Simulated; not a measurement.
# ZnCa2N2, r2SCAN: a self-consistent calculation at fixed positions

Program: an electronic-structure code (development build), plane waves with its own PAW datasets. The cell is strained, with displaced atoms. It was generated, and needn't be a real material.

## Input

Lengths are in Å, energies in eV and positions fractional. Keys for the starting density, mixing and convergence are left out.

```yaml
crystal:
  lattice:
    - [-0.01212, 3.61603, 0.020058]
    - [3.570905, -0.01212, 0.014511]
    - [1.753763, 1.766528, -6.312886]
  atoms:
    - { symbol: Zn, position: [0.995401, 0.98596, 0.996963] }
    - { symbol: Ca, position: [0.326914, 0.316114, 0.341531] }
    - { symbol: Ca, position: [0.673302, 0.657838, 0.673446] }
    - { symbol: "N", position: [0.173605, 0.174206, 0.707472] }
    - { symbol: "N", position: [0.882081, 0.860065, 0.291019] }
kpoints:
  mp_grid: { grid: [5, 5, 3], shift: [0.0, 0.0, 0.5] }
magnetization:
  spin_polarized: false
scf:
  occupations: { method: fermi_dirac }
  lower_state_search: "off"
hamiltonian:
  pseudopotentials: { kind: paw }
  xc: r2scan
basis:
  ecutwfc: 500
```

## Result

- Free energy: -7742.8351 eV per cell, -1548.5670 eV per atom (its zero depends on the PAW datasets)
- Energy extrapolated to zero smearing: -7742.8348 eV per cell
- Valence electrons: 42
- k-points at the start of the run: 38
- Spin: not polarised

Electrons near each atom are the smooth valence density's integral over a sphere (radii in Å: Zn 1.40, Ca 1.40, N 1.02). The spheres may overlap, only waves up to 11 Å⁻¹ are summed, and the values aren't ionic charges.

| Atom | Electrons |
|---|---|
| Zn 1 | 11.89 |
| Ca 2 | 8.60 |
| Ca 3 | 8.58 |
| N 4 | 4.85 |
| N 5 | 4.81 |

Long-wave Fourier components of the smooth valence density, as the integral over the cell of the density times exp(-iG·r), in electrons:

| h k l | d, Å | Re | Im |
|---|---|---|---|
| 0 0 1 | 6.330 | -0.21 | 0.58 |
| 1 0 0 | 3.487 | 7.99 | -0.59 |
| 1 0 1 | 3.466 | 7.13 | -0.06 |
| 0 1 0 | 3.444 | 7.37 | -0.18 |
| 0 1 1 | 3.429 | 7.68 | 0.21 |
| 0 0 2 | 3.165 | -3.82 | 0.81 |
| 1 0 -1 | 2.761 | 12.6 | 1.64 |
| 0 1 -1 | 2.737 | 12.2 | 2.58 |
| 1 0 2 | 2.731 | 12.4 | 0.53 |
| 0 1 2 | 2.715 | 12.5 | 1.44 |
| 1 -1 0 | 2.549 | 23.1 | -1.64 |
| 1 1 1 | 2.532 | 22.7 | -0.26 |
| 1 -1 -1 | 2.366 | 1.50 | -0.34 |
| 1 -1 1 | 2.363 | 1.04 | 0.41 |

This state isn't known to be the ground state.
